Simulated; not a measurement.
# Ba2F6Ir, PBE: a self-consistent calculation at fixed positions

Program: an electronic-structure code (development build), plane waves with its own PAW datasets. The cell is a known structure type with other elements put in, then strained and with its atoms displaced. It was generated, and needn't be a real material.

## Input

Lengths are in Å, energies in eV and positions fractional. Keys for the starting density, mixing and convergence are left out.

```yaml
crystal:
  lattice:
    - [8.6e-05, 4.403431, 4.344324]
    - [4.366186, 0.015648, 4.328762]
    - [4.344713, 4.366396, 0.037121]
  atoms:
    - { symbol: Ba, position: [0.240187, 0.257741, 0.253886] }
    - { symbol: Ba, position: [0.75561, 0.743985, 0.749983] }
    - { symbol: F, position: [0.808438, 0.1956, 0.187205] }
    - { symbol: F, position: [0.193041, 0.80836, 0.186175] }
    - { symbol: F, position: [0.202608, 0.801423, 0.809811] }
    - { symbol: F, position: [0.809865, 0.196326, 0.811629] }
    - { symbol: F, position: [0.189666, 0.195768, 0.810309] }
    - { symbol: F, position: [0.805764, 0.810135, 0.191892] }
    - { symbol: Ir, position: [0.006318, 0.990346, 0.004702] }
kpoints:
  mp_grid: { grid: [4, 4, 4], shift: [0.5, 0.0, 0.0] }
magnetization:
  spin_polarized: false
scf:
  occupations: { method: fermi_dirac }
  lower_state_search: "off"
hamiltonian:
  pseudopotentials: { kind: paw }
  xc: pbe
basis:
  ecutwfc: 420
```

## Result

- Free energy: -28675.8063 eV per cell, -3186.2007 eV per atom (its zero depends on the PAW datasets)
- Energy extrapolated to zero smearing: -28675.7488 eV per cell
- Valence electrons: 79
- k-points at the start of the run: 32
- Spin: not polarised

Electrons near each atom are the smooth valence density's integral over a sphere (radii in Å: Ba 1.40, F 0.96, Ir 1.40). The spheres may overlap, only waves up to 11 Å⁻¹ are summed, and the values aren't ionic charges.

| Atom | Electrons |
|---|---|
| Ba 1 | 7.34 |
| Ba 2 | 7.35 |
| F 3 | 6.98 |
| F 4 | 7.12 |
| F 5 | 7.01 |
| F 6 | 6.96 |
| F 7 | 7.00 |
| F 8 | 7.05 |
| Ir 9 | 21.50 |

Long-wave Fourier components of the smooth valence density, as its integral over the cell times exp(-iG·r), in electrons:

| h k l | d, Å | Re | Im |
|---|---|---|---|
| 1 1 1 | 5.043 | 28.1 | -0.33 |
| 1 0 0 | 5.043 | 27.7 | -0.64 |
| 0 1 0 | 5.019 | 26.2 | 0.69 |
| 0 0 1 | 4.986 | 27.9 | -0.33 |
| 1 0 1 | 4.377 | 17.4 | -1.09 |
| 0 1 1 | 4.355 | 17.1 | 0.00 |
| 1 1 0 | 4.318 | 17.2 | -0.40 |
| 1 -1 0 | 3.095 | 11.3 | -0.17 |
| 2 1 1 | 3.093 | 12.1 | -0.80 |
| 1 1 2 | 3.080 | 12.6 | -0.56 |
| 1 2 1 | 3.074 | 11.5 | 0.41 |
| 1 0 -1 | 3.059 | 11.6 | 0.09 |
| 0 1 -1 | 3.055 | 11.7 | 1.21 |
| 2 0 1 | 2.646 | 5.42 | -0.94 |

This state isn't known to be the ground state.
